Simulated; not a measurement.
# Mo2Ta2N2, PBE: a self-consistent calculation at fixed positions

Program: an electronic-structure code (development build), plane waves with its own PAW datasets. The cell is strained, with displaced atoms. It was generated, and needn't be a real material.

## Input

Lengths are in Å, energies in eV and positions fractional. Keys for the starting density, mixing and convergence are left out.

```yaml
crystal:
  lattice:
    - [3.114625, 0.040449, 0.006249]
    - [0.040449, 3.060916, -0.039599]
    - [0.015821, -0.100251, 7.907776]
  atoms:
    - { symbol: Mo, position: [0.007264, 0.503146, 0.902658] }
    - { symbol: Mo, position: [0.501182, 0.978606, 0.089389] }
    - { symbol: Ta, position: [0.990408, 0.501345, 0.325715] }
    - { symbol: Ta, position: [0.497444, 0.994576, 0.658086] }
    - { symbol: "N", position: [0.014006, 0.476629, 0.627387] }
    - { symbol: "N", position: [0.484702, 0.976805, 0.384094] }
kpoints:
  mp_grid: { grid: [6, 6, 3], shift: [0.5, 0.0, 0.5] }
magnetization:
  spin_polarized: false
scf:
  occupations: { method: fermi_dirac, width: 0.0943 }
  lower_state_search: "off"
hamiltonian:
  pseudopotentials: { kind: paw }
  xc: pbe
basis:
  ecutwfc: 420
```

## Result

- Free energy: -30548.8288 eV per cell, -5091.4715 eV per atom (its zero depends on the PAW datasets)
- Energy extrapolated to zero smearing: -30548.8116 eV per cell
- Valence electrons: 64
- k-points at the start of the run: 54
- Spin: not polarised

Electrons near each atom are the smooth valence density's integral over a sphere (radii in Å: Mo 1.40, Ta 1.40, N 1.02). The spheres may overlap, only waves up to 11 Å⁻¹ are summed, and the values aren't ionic charges.

| Atom | Electrons |
|---|---|
| Mo 1 | 13.02 |
| Mo 2 | 12.99 |
| Ta 3 | 11.42 |
| Ta 4 | 11.53 |
| N 5 | 5.08 |
| N 6 | 5.05 |

Long-wave Fourier components of the smooth valence density, as its integral over the cell times exp(-iG·r), in electrons:

| h k l | d, Å | Re | Im |
|---|---|---|---|
| 0 0 1 | 7.906 | 2.84 | 0.19 |
| 0 0 2 | 3.953 | -0.49 | -0.52 |
| 1 0 0 | 3.114 | -0.02 | -0.66 |
| 0 1 0 | 3.059 | -0.06 | 1.51 |
| 1 0 1 | 2.902 | 1.18 | 1.97 |
| 1 0 -1 | 2.893 | -0.13 | -1.76 |
| 0 1 -1 | 2.878 | -1.57 | 2.60 |
| 0 1 1 | 2.829 | 0.41 | -1.01 |
| 0 0 3 | 2.635 | 12.3 | 1.07 |
| 1 0 2 | 2.451 | -1.84 | 13.8 |
| 0 1 -2 | 2.450 | 1.93 | 14.4 |
| 1 0 -2 | 2.441 | -1.84 | -14.2 |
| 0 1 2 | 2.390 | 1.64 | -13.1 |
| 1 1 0 | 2.212 | -23.4 | -1.47 |

This state isn't known to be the ground state.
